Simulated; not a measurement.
# Fe2As2Mn2, a composed functional: a self-consistent calculation at fixed positions

Program: an electronic-structure code (development build), plane waves with its own PAW datasets. The cell matches entry 1526827 of the Crystallography Open Database, at 1.016 times its volume per atom.

## Input

Lengths are in Å, energies in eV and positions fractional. Keys for the starting density, mixing and convergence are left out.

```yaml
crystal:
  lattice:
    - [3.76331891, 0.0, 0.0]
    - [0.0, 3.76331891, 0.0]
    - [0.0, 0.0, 6.02740332]
  atoms:
    - { symbol: Fe, position: [0.0, 0.0, 0.0], spin: 4.0 }
    - { symbol: Fe, position: [0.5, 0.5, 0.0], spin: -4.0 }
    - { symbol: As, position: [0.0, 0.5, 0.746] }
    - { symbol: As, position: [0.5, 0.0, 0.254] }
    - { symbol: Mn, position: [0.0, 0.5, 0.3293], spin: 4.5 }
    - { symbol: Mn, position: [0.5, 0.0, 0.6707], spin: -4.5 }
kpoints:
  mp_grid: { grid: [5, 5, 3], shift: [0, 0, 0] }
magnetization:
  spin_polarized: true
scf:
  occupations: { method: fermi_dirac }
hamiltonian:
  pseudopotentials: { kind: paw }
  xc:
    exchange: pbe
    correlation: pbe
    exx: [{ coeff: 0.303, omega: 0.711 }, { coeff: 0.085 }]
basis:
  ecutwfc: 420
```

## Result

- Free energy: -26470.5874 eV per cell, -4411.7646 eV per atom (its zero depends on the PAW datasets)
- Energy extrapolated to zero smearing: -26470.5694 eV per cell
- Valence electrons: 92
- k-points at the start of the run: 18
- Spin: collinear
- Total spin moment of the cell: about -3.6 μB

Electrons near each atom are the smooth valence density's integral over a sphere (radii in Å: Fe 1.40, As 1.40, Mn 1.40). The spheres may overlap, only waves up to 11 Å⁻¹ are summed, and the values aren't ionic charges. The spin moments are the program's own, from other spheres that don't overlap.

| Atom | Electrons | Spin moment, μB |
|---|---|---|
| Fe 1 | 16.04 | 2.70 |
| Fe 2 | 16.04 | 2.70 |
| As 3 | 14.59 | -0.02 |
| As 4 | 14.59 | -0.02 |
| Mn 5 | 14.20 | -4.18 |
| Mn 6 | 14.20 | -4.18 |

Long-wave Fourier components of the smooth valence density, as its integral over the cell times exp(-iG·r), in electrons:

| h k l | d, Å | Re | Im |
|---|---|---|---|
| 0 0 1 | 6.027 | 15.6 | 0.00 |
| 0 1 1 | 3.192 | 0.00 | -2.15 |
| 0 1 -1 | 3.192 | 0.00 | 2.15 |
| 1 0 1 | 3.192 | 0.00 | 2.15 |
| 1 0 -1 | 3.192 | 0.00 | -2.15 |
| 0 0 2 | 3.014 | -8.57 | 0.00 |
| 1 1 0 | 2.661 | -16.4 | 0.00 |
| 1 -1 0 | 2.661 | -16.4 | 0.00 |
| 1 1 1 | 2.434 | 29.0 | 0.00 |
| 1 1 -1 | 2.434 | 29.0 | 0.00 |
| 1 -1 1 | 2.434 | 29.0 | 0.00 |
| 1 -1 -1 | 2.434 | 29.0 | 0.00 |
| 0 1 2 | 2.352 | 0.00 | -13.7 |
| 0 1 -2 | 2.352 | 0.00 | 13.7 |

This state isn't known to be the ground state.
